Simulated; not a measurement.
# Cs3GaF6, r2SCAN: a self-consistent calculation at fixed positions

Program: an electronic-structure code (development build), plane waves with its own PAW datasets. The cell is strained, with displaced atoms. It was generated, and needn't be a real material.

## Input

Lengths are in Å, energies in eV and positions fractional. Keys for the starting density, mixing and convergence are left out.

```yaml
crystal:
  lattice:
    - [0.008056, 4.787347, 4.84528]
    - [4.804883, 0.018011, 4.835325]
    - [4.810465, 4.782974, 0.012429]
  atoms:
    - { symbol: Cs, position: [0.750785, 0.750074, 0.745403] }
    - { symbol: Cs, position: [0.259774, 0.247284, 0.258507] }
    - { symbol: Cs, position: [0.991267, 0.009019, 0.006121] }
    - { symbol: Ga, position: [0.488421, 0.504242, 0.508758] }
    - { symbol: F, position: [0.298287, 0.701756, 0.695118] }
    - { symbol: F, position: [0.702132, 0.29931, 0.704833] }
    - { symbol: F, position: [0.712782, 0.298431, 0.290726] }
    - { symbol: F, position: [0.281477, 0.708528, 0.303601] }
    - { symbol: F, position: [0.708561, 0.701806, 0.29414] }
    - { symbol: F, position: [0.30436, 0.295482, 0.696188] }
kpoints:
  mp_grid: { grid: [3, 3, 3], shift: [0.5, 0.5, 0.5] }
magnetization:
  spin_polarized: false
scf:
  occupations: { method: methfessel_paxton, width: 0.022 }
  lower_state_search: "off"
hamiltonian:
  pseudopotentials: { kind: paw }
  xc: r2scan
basis:
  ecutwfc: 500
```

## Result

- Free energy: -25719.2469 eV per cell, -2571.9247 eV per atom (its zero depends on the PAW datasets)
- Energy extrapolated to zero smearing: -25719.2469 eV per cell
- Valence electrons: 82
- k-points at the start of the run: 14
- Spin: not polarised

Electrons near each atom are the smooth valence density's integral over a sphere (radii in Å: Cs 1.40, Ga 1.40, F 0.96). The spheres may overlap, only waves up to 11 Å⁻¹ are summed, and the values aren't ionic charges.

| Atom | Electrons |
|---|---|
| Cs 1 | 6.66 |
| Cs 2 | 6.66 |
| Cs 3 | 6.73 |
| Ga 4 | 12.79 |
| F 5 | 6.75 |
| F 6 | 6.73 |
| F 7 | 6.72 |
| F 8 | 6.73 |
| F 9 | 6.72 |
| F 10 | 6.74 |

Long-wave Fourier components of the smooth valence density, as its integral over the cell times exp(-iG·r), in electrons:

| h k l | d, Å | Re | Im |
|---|---|---|---|
| 1 1 1 | 5.563 | -15.9 | -0.22 |
| 1 0 0 | 5.550 | -16.0 | -0.28 |
| 0 0 1 | 5.543 | -17.4 | 0.14 |
| 0 1 0 | 5.535 | -16.4 | 0.00 |
| 1 1 0 | 4.834 | 20.4 | 0.99 |
| 0 1 1 | 4.804 | 20.5 | -1.98 |
| 1 0 1 | 4.776 | 20.2 | 0.50 |
| 1 2 1 | 3.408 | 13.1 | -1.35 |
| 1 0 -1 | 3.406 | 12.8 | 3.78 |
| 2 1 1 | 3.405 | 12.3 | -0.29 |
| 1 1 2 | 3.392 | 13.0 | -1.16 |
| 0 1 -1 | 3.390 | 12.9 | 0.01 |
| 1 -1 0 | 3.382 | 12.2 | 0.02 |
| 2 2 1 | 2.915 | -4.46 | -0.68 |

This state isn't known to be the ground state.
